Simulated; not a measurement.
# CsTa3O10Ca2, r2SCAN: a self-consistent calculation at fixed positions

Program: an electronic-structure code (development build), plane waves with its own PAW datasets. The cell is strained, with displaced atoms. It was generated, and needn't be a real material.

## Input

Lengths are in Å, energies in eV and positions fractional. Keys for the starting density, mixing and convergence are left out.

```yaml
crystal:
  lattice:
    - [3.94449643, -0.01975557, -0.01746009]
    - [-0.01975557, 3.93015132, -0.00769138]
    - [-0.0688928, -0.0303481, 15.29400386]
  atoms:
    - { symbol: Cs, position: [0.50917671, 0.48325062, 0.49816691] }
    - { symbol: Ta, position: [0.0141803, 0.97679968, 0.9986794] }
    - { symbol: Ta, position: [0.99252927, 0.00252202, 0.28066751] }
    - { symbol: Ta, position: [0.00293957, 0.99619633, 0.72613499] }
    - { symbol: O, position: [0.00677247, 0.50329823, 0.25713516] }
    - { symbol: O, position: [0.50816534, 0.98793861, 0.25248754] }
    - { symbol: O, position: [0.96959545, 0.49379754, 0.74010262] }
    - { symbol: O, position: [0.51835228, 0.98792445, 0.75036965] }
    - { symbol: O, position: [0.98973049, 0.9920593, 0.12395748] }
    - { symbol: O, position: [0.9943802, 0.98536206, 0.87161618] }
    - { symbol: O, position: [0.97236275, 0.00780832, 0.40033357] }
    - { symbol: O, position: [0.98403278, 0.01299444, 0.61163217] }
    - { symbol: Ca, position: [0.51144403, 0.48087763, 0.14725384] }
    - { symbol: Ca, position: [0.48266719, 0.47715376, 0.85473494] }
    - { symbol: O, position: [0.99681481, 0.48103727, 0.00301999] }
    - { symbol: O, position: [0.50370855, 0.95658634, 0.00215966] }
kpoints:
  mp_grid: { grid: [5, 5, 2], shift: [0.5, 0.5, 0.5] }
magnetization:
  spin_polarized: false
scf:
  occupations: { method: fermi_dirac }
  lower_state_search: "off"
hamiltonian:
  pseudopotentials: { kind: paw }
  xc: r2scan
basis:
  ecutwfc: 500
```

## Result

- Free energy: -44871.7626 eV per cell, -2804.4852 eV per atom (its zero depends on the PAW datasets)
- Energy extrapolated to zero smearing: -44871.7626 eV per cell
- Valence electrons: 128
- k-points at the start of the run: 25
- Spin: not polarised

Electrons near each atom are the smooth valence density's integral over a sphere (radii in Å: Cs 1.40, Ta 1.40, O 0.95, Ca 1.40). The spheres may overlap, only waves up to 11 Å⁻¹ are summed, and the values aren't ionic charges.

| Atom | Electrons |
|---|---|
| Cs 1 | 6.69 |
| Ta 2 | 12.13 |
| Ta 3 | 11.83 |
| Ta 4 | 12.19 |
| O 5 | 5.82 |
| O 6 | 5.82 |
| O 7 | 5.84 |
| O 8 | 5.83 |
| O 9 | 5.78 |
| O 10 | 5.79 |
| O 11 | 5.70 |
| O 12 | 5.78 |
| Ca 13 | 8.32 |
| Ca 14 | 8.33 |
| O 15 | 5.85 |
| O 16 | 5.84 |

Long-wave Fourier components of the smooth valence density, as its integral over the cell times exp(-iG·r), in electrons:

| h k l | d, Å | Re | Im |
|---|---|---|---|
| 0 0 1 | 15.293 | 21.5 | 0.33 |
| 0 0 2 | 7.647 | -16.2 | 0.68 |
| 0 0 3 | 5.098 | 8.53 | -1.72 |
| 1 0 0 | 3.944 | 27.4 | 3.35 |
| 0 1 0 | 3.930 | 27.3 | 0.55 |
| 1 0 -1 | 3.828 | 0.15 | -2.39 |
| 0 0 4 | 3.823 | 24.6 | -0.18 |
| 1 0 1 | 3.811 | 0.66 | -1.16 |
| 0 1 -1 | 3.810 | 1.05 | 1.70 |
| 0 1 1 | 3.803 | 1.17 | 3.07 |
| 1 0 -2 | 3.518 | -5.77 | -1.58 |
| 0 1 -2 | 3.501 | -4.98 | 0.19 |
| 1 0 2 | 3.493 | -3.93 | -1.66 |
| 0 1 2 | 3.490 | -5.32 | 1.79 |

This state isn't known to be the ground state.
